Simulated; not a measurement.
# Ga4Cd2S8, r2SCAN: a self-consistent calculation at fixed positions

Program: an electronic-structure code (development build), plane waves with its own PAW datasets. The cell is a slab in vacuum. It was generated, and needn't be a real material.

## Input

Lengths are in Å, energies in eV and positions fractional. Keys for the starting density, mixing and convergence are left out.

```yaml
crystal:
  lattice:
    - [5.706179, 0.0, 0.0]
    - [0.027468, -5.691296, 0.0]
    - [0.0, 0.0, 23.141718]
  atoms:
    - { symbol: Ga, position: [0.948728, 0.948459, 0.188332] }
    - { symbol: Ga, position: [0.423479, 0.458141, 0.412959] }
    - { symbol: Ga, position: [0.409995, 0.95708, 0.082893] }
    - { symbol: Ga, position: [0.932785, 0.434755, 0.30267] }
    - { symbol: Cd, position: [0.430437, 0.431976, 0.191763] }
    - { symbol: Cd, position: [0.932515, 0.946048, 0.409483] }
    - { symbol: S, position: [0.706585, 0.686711, 0.12715] }
    - { symbol: S, position: [0.186583, 0.208031, 0.347383] }
    - { symbol: S, position: [0.162123, 0.657997, 0.0337] }
    - { symbol: S, position: [0.689689, 0.174789, 0.249779] }
    - { symbol: S, position: [0.150397, 0.174553, 0.128253] }
    - { symbol: S, position: [0.640259, 0.683707, 0.351433] }
    - { symbol: S, position: [0.679796, 0.178641, 0.034258] }
    - { symbol: S, position: [0.161619, 0.708077, 0.253372] }
kpoints:
  mp_grid: { grid: [3, 3, 1], shift: [0.5, 0.5, 0.0] }
magnetization:
  spin_polarized: false
scf:
  occupations: { method: cold, width: 0.0116 }
  lower_state_search: "off"
hamiltonian:
  pseudopotentials: { kind: paw }
  xc: r2scan
basis:
  ecutwfc: 500
```

## Result

- Free energy: -38946.0629 eV per cell, -2781.8616 eV per atom (its zero depends on the PAW datasets)
- Energy extrapolated to zero smearing: -38946.0624 eV per cell
- Valence electrons: 140
- k-points at the start of the run: 5
- Spin: not polarised

Electrons near each atom are the smooth valence density's integral over a sphere (radii in Å: Ga 1.40, Cd 1.40, S 1.32). The spheres may overlap, only waves up to 11 Å⁻¹ are summed, and the values aren't ionic charges.

| Atom | Electrons |
|---|---|
| Ga 1 | 12.07 |
| Ga 2 | 11.84 |
| Ga 3 | 12.13 |
| Ga 4 | 12.17 |
| Cd 5 | 18.68 |
| Cd 6 | 18.54 |
| S 7 | 5.19 |
| S 8 | 5.37 |
| S 9 | 4.90 |
| S 10 | 5.34 |
| S 11 | 5.42 |
| S 12 | 5.30 |
| S 13 | 4.98 |
| S 14 | 5.33 |

Long-wave Fourier components of the smooth valence density, as the integral over the cell of the density times exp(-iG·r), in electrons:

| h k l | d, Å | Re | Im |
|---|---|---|---|
| 0 0 1 | 23.142 | 4.16 | -98.8 |
| 0 0 2 | 11.571 | -18.0 | -1.14 |
| 0 0 3 | 7.714 | -2.84 | -28.5 |
| 0 0 4 | 5.785 | -20.0 | 17.8 |
| 1 0 0 | 5.706 | 2.93 | -2.70 |
| 0 1 0 | 5.691 | 0.75 | -2.34 |
| 1 0 1 | 5.540 | -16.5 | -12.7 |
| 1 0 -1 | 5.540 | -15.0 | -3.79 |
| 0 1 1 | 5.527 | 2.58 | 5.91 |
| 0 1 -1 | 5.527 | 11.5 | -5.27 |
| 1 0 2 | 5.118 | -17.4 | 17.0 |
| 1 0 -2 | 5.118 | 3.48 | -22.9 |
| 0 1 2 | 5.107 | 18.2 | 0.24 |
| 0 1 -2 | 5.107 | 17.4 | 16.6 |

This state isn't known to be the ground state.
